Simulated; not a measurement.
# O2S2La2Cu2, r2SCAN: a self-consistent calculation at fixed positions

Program: an electronic-structure code (development build), plane waves with its own PAW datasets. The cell is strained, with displaced atoms. It was generated, and needn't be a real material.

## Input

Lengths are in Å, energies in eV and positions fractional. Keys for the starting density, mixing and convergence are left out.

```yaml
crystal:
  lattice:
    - [4.130272, 0.05149, 0.067435]
    - [0.05149, 4.083795, 0.064461]
    - [0.143728, 0.137389, 8.223086]
  atoms:
    - { symbol: O, position: [0.241301, 0.761114, 0.003257] }
    - { symbol: O, position: [0.743215, 0.267419, 0.016404] }
    - { symbol: S, position: [0.240606, 0.256905, 0.674059] }
    - { symbol: S, position: [0.753266, 0.732016, 0.328974] }
    - { symbol: La, position: [0.231704, 0.228702, 0.143688] }
    - { symbol: La, position: [0.750547, 0.738375, 0.843567] }
    - { symbol: Cu, position: [0.244161, 0.760414, 0.494804] }
    - { symbol: Cu, position: [0.732134, 0.279765, 0.49795] }
kpoints:
  mp_grid: { grid: [4, 5, 3], shift: [0.0, 0.0, 0.0] }
magnetization:
  spin_polarized: true
scf:
  occupations: { method: gaussian, width: 0.1037 }
hamiltonian:
  pseudopotentials: { kind: paw }
  xc: r2scan
basis:
  ecutwfc: 500
```

## Result

- Free energy: -28752.9646 eV per cell, -3594.1206 eV per atom (its zero depends on the PAW datasets)
- Energy extrapolated to zero smearing: -28752.9646 eV per cell
- Valence electrons: 84
- k-points at the start of the run: 31
- Spin: collinear, with every site's spin moment under 0.01 μB

Electrons near each atom are the smooth valence density's integral over a sphere (radii in Å: O 0.95, S 1.32, La 1.40, Cu 1.40). The spheres may overlap, only waves up to 11 Å⁻¹ are summed, and the values aren't ionic charges.

| Atom | Electrons |
|---|---|
| O 1 | 5.74 |
| O 2 | 5.74 |
| S 3 | 5.41 |
| S 4 | 5.42 |
| La 5 | 8.30 |
| La 6 | 8.16 |
| Cu 7 | 18.44 |
| Cu 8 | 18.51 |

Long-wave Fourier components of the smooth valence density, as the integral over the cell of the density times exp(-iG·r), in electrons:

| h k l | d, Å | Re | Im |
|---|---|---|---|
| 0 0 1 | 8.217 | -18.8 | -1.11 |
| 1 0 0 | 4.128 | -0.11 | -0.09 |
| 0 0 2 | 4.108 | 34.9 | -0.07 |
| 0 1 0 | 4.081 | -2.42 | 0.25 |
| 1 0 1 | 3.738 | -0.82 | -0.70 |
| 0 1 1 | 3.703 | -0.34 | -1.23 |
| 1 0 -1 | 3.640 | 3.77 | -0.03 |
| 0 1 -1 | 3.610 | 4.64 | 0.02 |
| 1 0 2 | 2.961 | -11.7 | -1.13 |
| 0 1 2 | 2.943 | -14.6 | -0.99 |
| 1 1 0 | 2.938 | 25.2 | -3.39 |
| 1 -1 0 | 2.868 | -24.5 | -7.36 |
| 1 0 -2 | 2.865 | 8.46 | -0.15 |
| 0 1 -2 | 2.850 | 10.4 | 0.62 |

This state isn't known to be the ground state.
